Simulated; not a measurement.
# Se4CaGeMg2, PBE: a self-consistent calculation at fixed positions

Program: an electronic-structure code (development build), plane waves with its own PAW datasets. The cell is a known structure type with other elements put in, then strained and with its atoms displaced. It was generated, and needn't be a real material.

## Input

Lengths are in Å, energies in eV and positions fractional. Keys for the starting density, mixing and convergence are left out.

```yaml
crystal:
  lattice:
    - [-3.106267, 3.087074, 4.003855]
    - [3.014344, -3.1374, 3.971429]
    - [3.117674, 3.148807, -4.043086]
  atoms:
    - { symbol: Se, position: [0.362323, 0.345267, 0.42091] }
    - { symbol: Se, position: [0.662198, 0.051924, 0.012296] }
    - { symbol: Se, position: [0.929318, 0.937904, 0.591795] }
    - { symbol: Se, position: [0.050146, 0.661427, 0.000816] }
    - { symbol: Ca, position: [0.483625, 0.514672, 0.007879] }
    - { symbol: Ge, position: [0.989196, 0.044456, 0.006848] }
    - { symbol: Mg, position: [0.754695, 0.240929, 0.477148] }
    - { symbol: Mg, position: [0.279556, 0.758424, 0.541208] }
kpoints:
  mp_grid: { grid: [4, 4, 4], shift: [0.0, 0.5, 0.0] }
magnetization:
  spin_polarized: false
scf:
  occupations: { method: fermi_dirac, width: 0.0218 }
  lower_state_search: "off"
hamiltonian:
  pseudopotentials: { kind: paw }
  xc: pbe
basis:
  ecutwfc: 420
```

## Result

- Free energy: -31835.0799 eV per cell, -3979.3850 eV per atom (its zero depends on the PAW datasets)
- Energy extrapolated to zero smearing: -31835.0768 eV per cell
- Valence electrons: 108
- k-points at the start of the run: 32
- Spin: not polarised

Electrons near each atom are the smooth valence density's integral over a sphere (radii in Å: Se 1.40, Ca 1.40, Ge 1.40, Mg 1.40). The spheres may overlap, only waves up to 11 Å⁻¹ are summed, and the values aren't ionic charges.

| Atom | Electrons |
|---|---|
| Se 1 | 15.56 |
| Se 2 | 15.85 |
| Se 3 | 15.54 |
| Se 4 | 15.31 |
| Ca 5 | 8.54 |
| Ge 6 | 14.49 |
| Mg 7 | 9.62 |
| Mg 8 | 9.44 |

Long-wave Fourier components of the smooth valence density, as its integral over the cell times exp(-iG·r), in electrons:

| h k l | d, Å | Re | Im |
|---|---|---|---|
| 0 1 -1 | 4.942 | 16.7 | 0.97 |
| 1 0 -1 | 4.915 | 12.8 | 0.37 |
| 1 0 0 | 4.882 | 12.2 | 3.02 |
| 0 1 0 | 4.807 | 15.2 | -1.37 |
| 0 0 1 | 4.379 | 6.33 | -0.10 |
| 1 -1 0 | 4.364 | 7.53 | 6.33 |
| 1 1 -1 | 3.987 | -9.94 | -1.15 |
| 1 -1 1 | 3.118 | -7.82 | 3.43 |
| 1 -1 -1 | 3.065 | -7.02 | 3.39 |
| 1 1 -2 | 2.986 | 24.8 | 38.4 |
| 2 0 -1 | 2.955 | 28.6 | -36.5 |
| 0 2 -1 | 2.932 | 28.4 | -41.4 |
| 1 1 0 | 2.912 | 28.0 | 35.8 |
| 0 1 -2 | 2.645 | -5.99 | 14.7 |

This state isn't known to be the ground state.
